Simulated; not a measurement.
# N9P3FNiPd, PBE: a self-consistent calculation at fixed positions

Program: an electronic-structure code (development build), plane waves with its own PAW datasets. The cell is a crystal's, with a point defect. It was generated, and needn't be a real material.

## Input

Lengths are in Å, energies in eV and positions fractional. Keys for the starting density, mixing and convergence are left out.

```yaml
crystal:
  lattice:
    - [5.027798, 2.908892, 2.297027]
    - [-5.005141, 2.868787, 2.298106]
    - [-0.023403, -5.791869, 2.315351]
  atoms:
    - { symbol: "N", position: [0.647729, 0.924533, 0.952684] }
    - { symbol: "N", position: [0.941438, 0.620163, 0.895011] }
    - { symbol: "N", position: [0.90521, 0.955292, 0.636672] }
    - { symbol: P, position: [0.488935, 0.04617, 0.910549] }
    - { symbol: P, position: [0.891003, 0.472123, 0.032999] }
    - { symbol: P, position: [0.013578, 0.885094, 0.474236] }
    - { symbol: "N", position: [0.291535, 0.878768, 0.619937] }
    - { symbol: "N", position: [0.620419, 0.280567, 0.856557] }
    - { symbol: "N", position: [0.867258, 0.618988, 0.264468] }
    - { symbol: F, position: [0.496216, 0.49758, 0.473291] }
    - { symbol: "N", position: [0.3713, 0.090463, 0.090178] }
    - { symbol: "N", position: [0.070977, 0.358395, 0.116867] }
    - { symbol: "N", position: [0.11144, 0.056769, 0.36302] }
    - { symbol: Ni, position: [0.993309, 0.003773, 0.007605] }
    - { symbol: Pd, position: [0.473195, 0.618256, 0.065394] }
kpoints:
  mp_grid: { grid: [4, 4, 4], shift: [0.5, 0.5, 0.0] }
magnetization:
  spin_polarized: false
scf:
  occupations: { method: fermi_dirac }
  lower_state_search: "off"
hamiltonian:
  pseudopotentials: { kind: paw }
  xc: pbe
basis:
  ecutwfc: 420
```

## Result

- Free energy: -19322.5214 eV per cell, -1288.1681 eV per atom (its zero depends on the PAW datasets)
- Energy extrapolated to zero smearing: -19322.2896 eV per cell
- Valence electrons: 103
- k-points at the start of the run: 32
- Spin: not polarised

Electrons near each atom are the smooth valence density's integral over a sphere (radii in Å: N 1.02, P 1.39, F 0.96, Ni 1.38, Pd 1.40). The spheres may overlap, only waves up to 11 Å⁻¹ are summed, and the values aren't ionic charges.

| Atom | Electrons |
|---|---|
| N 1 | 5.17 |
| N 2 | 4.99 |
| N 3 | 5.09 |
| P 4 | 9.01 |
| P 5 | 9.39 |
| P 6 | 9.08 |
| N 7 | 4.99 |
| N 8 | 5.27 |
| N 9 | 5.38 |
| F 10 | 6.44 |
| N 11 | 4.89 |
| N 12 | 4.92 |
| N 13 | 4.90 |
| Ni 14 | 17.86 |
| Pd 15 | 16.72 |

Long-wave Fourier components of the smooth valence density, as its integral over the cell times exp(-iG·r), in electrons:

| h k l | d, Å | Re | Im |
|---|---|---|---|
| 0 0 1 | 5.417 | 34.6 | -6.60 |
| 1 0 0 | 5.409 | 5.08 | 1.40 |
| 0 1 0 | 5.396 | 9.87 | 11.2 |
| 1 0 -1 | 5.030 | 6.09 | 7.70 |
| 1 -1 0 | 5.016 | 25.7 | -2.18 |
| 0 1 -1 | 4.996 | 2.64 | -9.94 |
| 1 -1 -1 | 3.690 | -0.16 | 20.6 |
| 1 -1 1 | 3.671 | 7.47 | 0.60 |
| 1 1 -1 | 3.669 | 10.5 | -6.24 |
| 0 1 1 | 3.215 | 5.54 | 9.27 |
| 1 0 1 | 3.211 | -2.36 | 3.71 |
| 1 1 0 | 3.206 | 19.9 | -7.09 |
| 1 0 -2 | 2.975 | 7.23 | -5.18 |
| 2 0 -1 | 2.971 | 20.1 | 8.71 |

This state isn't known to be the ground state.
